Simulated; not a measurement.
# Nb2S2C, PBE0: a self-consistent calculation at fixed positions

Program: an electronic-structure code (development build), plane waves with its own PAW datasets. The cell is strained, with displaced atoms. It was generated, and needn't be a real material.

## Input

Lengths are in Å, energies in eV and positions fractional. Keys for the starting density, mixing and convergence are left out.

```yaml
crystal:
  lattice:
    - [1.68331, 2.940008, 0.022848]
    - [-1.704721, 2.95237, -0.028611]
    - [0.140553, -1.972752, 8.536837]
  atoms:
    - { symbol: Nb, position: [0.263936, 0.448897, 0.080085], spin: 1.0 }
    - { symbol: Nb, position: [0.591137, 0.628756, 0.872787], spin: -1.0 }
    - { symbol: S, position: [0.261911, 0.16854, 0.720715] }
    - { symbol: S, position: [0.681447, 0.860505, 0.316684] }
    - { symbol: C, position: [0.938612, 0.041052, 0.018114] }
kpoints:
  mp_grid: { grid: [6, 6, 2], shift: [0, 0, 0] }
magnetization:
  spin_polarized: true
scf:
  occupations: { method: fermi_dirac, width: 0.0232 }
hamiltonian:
  pseudopotentials: { kind: paw }
  xc: pbe0
basis:
  ecutwfc: 420
```

## Result

- Free energy: -11164.5994 eV per cell, -2232.9199 eV per atom (its zero depends on the PAW datasets)
- Energy extrapolated to zero smearing: -11164.5994 eV per cell
- Valence electrons: 42
- k-points at the start of the run: 40
- Spin: collinear
- Total spin moment of the cell: about 0.1 μB

Electrons near each atom are the smooth valence density's integral over a sphere (radii in Å: Nb 1.40, S 1.32, C 1.06). The spheres may overlap, only waves up to 11 Å⁻¹ are summed, and the values aren't ionic charges. The spin moments are the program's own, from other spheres that don't overlap.

| Atom | Electrons | Spin moment, μB |
|---|---|---|
| Nb 1 | 12.08 | 0.00 |
| Nb 2 | 12.01 | 0.01 |
| S 3 | 5.71 | 0.01 |
| S 4 | 5.03 | 0.02 |
| C 5 | 4.30 | 0.00 |

Long-wave Fourier components of the smooth valence density, as its integral over the cell times exp(-iG·r), in electrons:

| h k l | d, Å | Re | Im |
|---|---|---|---|
| 0 0 1 | 8.532 | 19.1 | 2.70 |
| 0 0 2 | 4.266 | 1.39 | 2.26 |
| 1 1 -1 | 2.927 | -6.14 | 0.09 |
| 0 1 0 | 2.917 | -5.66 | 1.78 |
| 1 0 0 | 2.917 | -5.07 | -2.38 |
| 0 1 -1 | 2.888 | -6.47 | 1.29 |
| 1 1 0 | 2.870 | -2.48 | -0.22 |
| 0 0 3 | 2.844 | 1.34 | -4.07 |
| 1 0 -1 | 2.838 | -0.54 | 0.44 |
| 1 0 1 | 2.688 | -2.76 | -5.45 |
| 1 1 -2 | 2.678 | -5.54 | 3.03 |
| 0 1 1 | 2.648 | -7.06 | -0.11 |
| 0 1 -2 | 2.584 | 4.68 | -1.64 |
| 1 1 1 | 2.551 | 10.3 | 2.15 |

This state isn't known to be the ground state.
